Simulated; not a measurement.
# O6GeTe, r2SCAN: a self-consistent calculation at fixed positions

Program: an electronic-structure code (development build), plane waves with its own PAW datasets. The cell is a crystal's, with a point defect. It was generated, and needn't be a real material.

## Input

Lengths are in Å, energies in eV and positions fractional. Keys for the starting density, mixing and convergence are left out.

```yaml
crystal:
  lattice:
    - [2.375052, 4.176619, -0.010305]
    - [-2.473501, 4.233459, 0.077681]
    - [-0.093862, 0.041497, 5.247739]
  atoms:
    - { symbol: O, position: [0.389526, 0.616341, 0.312286] }
    - { symbol: O, position: [0.992276, 0.372411, 0.310382] }
    - { symbol: O, position: [0.624555, 0.013423, 0.313544] }
    - { symbol: O, position: [0.993257, 0.626917, 0.68931] }
    - { symbol: O, position: [0.63014, 0.370268, 0.695138] }
    - { symbol: O, position: [0.381895, 0.994681, 0.684773] }
    - { symbol: Ge, position: [0.676412, 0.668263, 0.50419] }
    - { symbol: Te, position: [0.328578, 0.345512, 0.506285] }
kpoints:
  mp_grid: { grid: [4, 4, 4], shift: [0.0, 0.5, 0.0] }
magnetization:
  spin_polarized: false
scf:
  occupations: { method: fermi_dirac, width: 0.1048 }
  lower_state_search: "off"
hamiltonian:
  pseudopotentials: { kind: paw }
  xc: r2scan
total_charge: -1
basis:
  ecutwfc: 500
```

## Result

- Free energy: -14693.4575 eV per cell, -1836.6822 eV per atom (its zero depends on the PAW datasets)
- Energy extrapolated to zero smearing: -14693.3345 eV per cell
- Valence electrons: 67
- k-points at the start of the run: 32
- Spin: not polarised

Electrons near each atom are the smooth valence density's integral over a sphere (radii in Å: O 0.95, Ge 1.40, Te 1.40). The spheres may overlap, only waves up to 11 Å⁻¹ are summed, and the values aren't ionic charges.

| Atom | Electrons |
|---|---|
| O 1 | 5.93 |
| O 2 | 5.87 |
| O 3 | 5.84 |
| O 4 | 5.99 |
| O 5 | 5.90 |
| O 6 | 5.89 |
| Ge 7 | 15.73 |
| Te 8 | 16.62 |

Long-wave Fourier components of the smooth valence density, as its integral over the cell times exp(-iG·r), in electrons:

| h k l | d, Å | Re | Im |
|---|---|---|---|
| 0 0 1 | 5.245 | -36.8 | 0.86 |
| 0 1 0 | 4.240 | -16.2 | -0.45 |
| 1 1 0 | 4.204 | -15.3 | 0.79 |
| 1 0 0 | 4.157 | -14.9 | 0.93 |
| 0 1 1 | 3.362 | 11.2 | -0.64 |
| 1 1 1 | 3.305 | 11.4 | -1.23 |
| 1 0 -1 | 3.295 | 10.7 | -0.37 |
| 1 1 -1 | 3.256 | 11.8 | 0.46 |
| 0 1 -1 | 3.236 | 12.1 | -0.38 |
| 1 0 1 | 3.222 | 10.7 | -0.56 |
| 0 0 2 | 2.622 | -0.53 | -0.92 |
| 1 2 0 | 2.450 | 5.36 | -1.44 |
| 1 -1 0 | 2.423 | 4.98 | 0.03 |
| 2 1 0 | 2.402 | 4.74 | -1.25 |

This state isn't known to be the ground state.
